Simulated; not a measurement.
# TiO2H2, a composed functional: a self-consistent calculation at fixed positions

Program: an electronic-structure code (development build), plane waves with its own PAW datasets. The cell is a known structure type with other elements put in, at an estimated volume. It was generated, and needn't be a real material.

## Input

Lengths are in Å, energies in eV and positions fractional. Keys for the starting density, mixing and convergence are left out.

```yaml
crystal:
  lattice:
    - [3.237048, 0.0, 0.0]
    - [-1.618524, 2.803368, 0.0]
    - [0.0, 0.0, 4.768403]
  atoms:
    - { symbol: Ti, position: [0.0, 0.0, 0.0], spin: 1.0 }
    - { symbol: O, position: [0.3333, 0.6667, 0.2153], spin: 0.0 }
    - { symbol: O, position: [0.6667, 0.3333, 0.7847], spin: 0.0 }
    - { symbol: H, position: [0.3333, 0.6667, 0.4537], spin: 0.0 }
    - { symbol: H, position: [0.6667, 0.3333, 0.5463], spin: 0.0 }
kpoints:
  mp_grid: { grid: [6, 6, 4], shift: [0, 0, 0] }
magnetization:
  spin_polarized: true
scf:
  occupations: { method: fermi_dirac }
hamiltonian:
  pseudopotentials: { kind: paw }
  xc:
    exchange: pbe
    correlation: pbe
    exx: { coeff: 0.442, omega: 0.221 }
basis:
  ecutwfc: 420
```

## Result

- Free energy: -3666.9733 eV per cell, -733.3947 eV per atom (its zero depends on the PAW datasets)
- Energy extrapolated to zero smearing: -3666.9731 eV per cell
- Valence electrons: 26
- k-points at the start of the run: 47
- Spin: collinear
- Total spin moment of the cell: about 2.0 μB

Electrons near each atom are the smooth valence density's integral over a sphere (radii in Å: Ti 1.40, O 0.95, H 0.66). The spheres may overlap, only waves up to 11 Å⁻¹ are summed, and the values aren't ionic charges. The spin moments are the program's own, from other spheres that don't overlap.

| Atom | Electrons | Spin moment, μB |
|---|---|---|
| Ti 1 | 11.25 | 1.36 |
| O 2 | 5.82 | 0.00 |
| O 3 | 5.82 | 0.00 |
| H 4 | 0.72 | 0.01 |
| H 5 | 0.72 | 0.01 |

Long-wave Fourier components of the smooth valence density, as its integral over the cell times exp(-iG·r), in electrons:

| h k l | d, Å | Re | Im |
|---|---|---|---|
| 0 0 1 | 4.768 | 10.5 | 0.00 |
| 0 1 0 | 2.803 | 2.30 | 0.00 |
| 1 0 0 | 2.803 | 2.30 | 0.00 |
| 1 -1 0 | 2.803 | 2.26 | 0.00 |
| 0 1 1 | 2.417 | 12.3 | 0.00 |
| 0 1 -1 | 2.417 | -0.92 | 0.00 |
| 1 0 1 | 2.417 | -0.92 | 0.00 |
| 1 0 -1 | 2.417 | 12.3 | 0.00 |
| 1 -1 1 | 2.417 | 12.5 | 0.00 |
| 1 -1 -1 | 2.417 | -1.05 | 0.00 |
| 0 0 2 | 2.384 | -0.30 | 0.00 |
| 0 1 2 | 1.816 | 8.00 | 0.00 |
| 0 1 -2 | 1.816 | 4.88 | 0.00 |
| 1 0 2 | 1.816 | 4.88 | 0.00 |

This state isn't known to be the ground state.
